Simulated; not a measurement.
# Ir2O4, r2SCAN: a self-consistent calculation at fixed positions

Program: an electronic-structure code (development build), plane waves with its own PAW datasets. The cell is a known structure type with other elements put in, at an estimated volume. It was generated, and needn't be a real material.

## Input

Lengths are in Å, energies in eV and positions fractional. Keys for the starting density, mixing and convergence are left out.

```yaml
crystal:
  lattice:
    - [4.50697689, 0.0, 0.0]
    - [0.0, 4.50697689, 0.0]
    - [0.0, 0.0, 2.96266882]
  atoms:
    - { symbol: Ir, position: [0.0, 0.0, 0.0], spin: 1.0 }
    - { symbol: Ir, position: [0.5, 0.5, 0.5], spin: 1.0 }
    - { symbol: O, position: [0.304, 0.304, 0.0] }
    - { symbol: O, position: [0.696, 0.696, 0.0] }
    - { symbol: O, position: [0.804, 0.196, 0.5] }
    - { symbol: O, position: [0.196, 0.804, 0.5] }
kpoints:
  mp_grid: { grid: [4, 4, 6], shift: [0.5, 0.5, 0.5] }
magnetization:
  spin_polarized: true
scf:
  occupations: { method: gaussian, width: 0.0779 }
hamiltonian:
  pseudopotentials: { kind: paw }
  xc: r2scan
basis:
  ecutwfc: 500
```

## Result

- Free energy: -26166.5600 eV per cell, -4361.0933 eV per atom (its zero depends on the PAW datasets)
- Energy extrapolated to zero smearing: -26166.5540 eV per cell
- Valence electrons: 58
- k-points at the start of the run: 9
- Spin: collinear, with every site's spin moment under 0.01 μB

Electrons near each atom are the smooth valence density's integral over a sphere (radii in Å: Ir 1.40, O 0.95). The spheres may overlap, only waves up to 11 Å⁻¹ are summed, and the values aren't ionic charges.

| Atom | Electrons |
|---|---|
| Ir 1 | 16.98 |
| Ir 2 | 16.98 |
| O 3 | 5.89 |
| O 4 | 5.89 |
| O 5 | 5.89 |
| O 6 | 5.89 |

Long-wave Fourier components of the smooth valence density, as its integral over the cell times exp(-iG·r), in electrons:

| h k l | d, Å | Re | Im |
|---|---|---|---|
| 1 1 0 | 3.187 | 22.6 | 0.00 |
| 1 -1 0 | 3.187 | 22.6 | 0.00 |
| 0 1 1 | 2.476 | 10.8 | 0.00 |
| 0 1 -1 | 2.476 | 10.8 | 0.00 |
| 1 0 1 | 2.476 | 10.8 | 0.00 |
| 1 0 -1 | 2.476 | 10.8 | 0.00 |
| 0 2 0 | 2.253 | 3.21 | 0.00 |
| 2 0 0 | 2.253 | 3.21 | 0.00 |
| 1 1 1 | 2.170 | -11.8 | 0.00 |
| 1 1 -1 | 2.170 | -11.8 | 0.00 |
| 1 -1 1 | 2.170 | 11.8 | 0.00 |
| 1 -1 -1 | 2.170 | 11.8 | 0.00 |
| 1 2 0 | 2.016 | 7.29 | 0.00 |
| 1 -2 0 | 2.016 | -7.29 | 0.00 |

This state isn't known to be the ground state.
